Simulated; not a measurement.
# Se4V2Ni, PBE: a self-consistent calculation at fixed positions

Program: an electronic-structure code (development build), plane waves with its own PAW datasets. The cell is a crystal's, with a point defect. It was generated, and needn't be a real material.

## Input

Lengths are in Å, energies in eV and positions fractional. Keys for the starting density, mixing and convergence are left out.

```yaml
crystal:
  lattice:
    - [-0.006346, 3.487556, -0.020595]
    - [6.6442, -1.755723, 0.035235]
    - [2.821581, 0.027737, -5.649194]
  atoms:
    - { symbol: Se, position: [0.99599, 0.999667, 0.014682] }
    - { symbol: V, position: [0.740284, 0.479891, 0.306014] }
    - { symbol: V, position: [0.259044, 0.515734, 0.692494] }
    - { symbol: Se, position: [0.629776, 0.276199, 0.02884] }
    - { symbol: Se, position: [0.344058, 0.713642, 0.97456] }
    - { symbol: Se, position: [0.107423, 0.224824, 0.549437] }
    - { symbol: Ni, position: [0.900065, 0.782623, 0.452915] }
kpoints:
  mp_grid: { grid: [5, 3, 3], shift: [0.5, 0.0, 0.5] }
magnetization:
  spin_polarized: false
scf:
  occupations: { method: fermi_dirac }
  lower_state_search: "off"
hamiltonian:
  pseudopotentials: { kind: paw }
  xc: pbe
basis:
  ecutwfc: 420
```

## Result

- Free energy: -33540.3529 eV per cell, -4791.4790 eV per atom (its zero depends on the PAW datasets)
- Energy extrapolated to zero smearing: -33540.2088 eV per cell
- Valence electrons: 108
- k-points at the start of the run: 23
- Spin: not polarised

Electrons near each atom are the smooth valence density's integral over a sphere (radii in Å: Se 1.40, V 1.40, Ni 1.38). The spheres may overlap, only waves up to 11 Å⁻¹ are summed, and the values aren't ionic charges.

| Atom | Electrons |
|---|---|
| Se 1 | 15.08 |
| V 2 | 12.20 |
| V 3 | 12.14 |
| Se 4 | 15.10 |
| Se 5 | 15.05 |
| Se 6 | 15.21 |
| Ni 7 | 17.45 |

Long-wave Fourier components of the smooth valence density, as its integral over the cell times exp(-iG·r), in electrons:

| h k l | d, Å | Re | Im |
|---|---|---|---|
| 0 1 0 | 5.952 | -8.38 | 1.74 |
| 0 0 1 | 5.660 | 4.68 | -2.11 |
| 0 1 1 | 5.495 | 12.9 | -3.81 |
| 0 1 -1 | 3.414 | 7.08 | -0.99 |
| 1 -1 0 | 3.354 | 14.8 | -2.32 |
| 1 0 0 | 3.339 | 16.6 | 0.29 |
| 0 2 1 | 3.307 | 15.3 | -3.53 |
| 0 1 2 | 3.155 | 3.30 | 0.99 |
| 1 0 1 | 3.063 | 2.10 | -3.18 |
| 1 -1 -1 | 3.041 | 3.27 | 2.59 |
| 0 2 0 | 2.976 | -15.8 | 1.16 |
| 0 0 2 | 2.830 | 37.3 | -1.19 |
| 1 -1 1 | 2.752 | -40.7 | 0.15 |
| 0 2 2 | 2.748 | -41.3 | -2.41 |

This state isn't known to be the ground state.
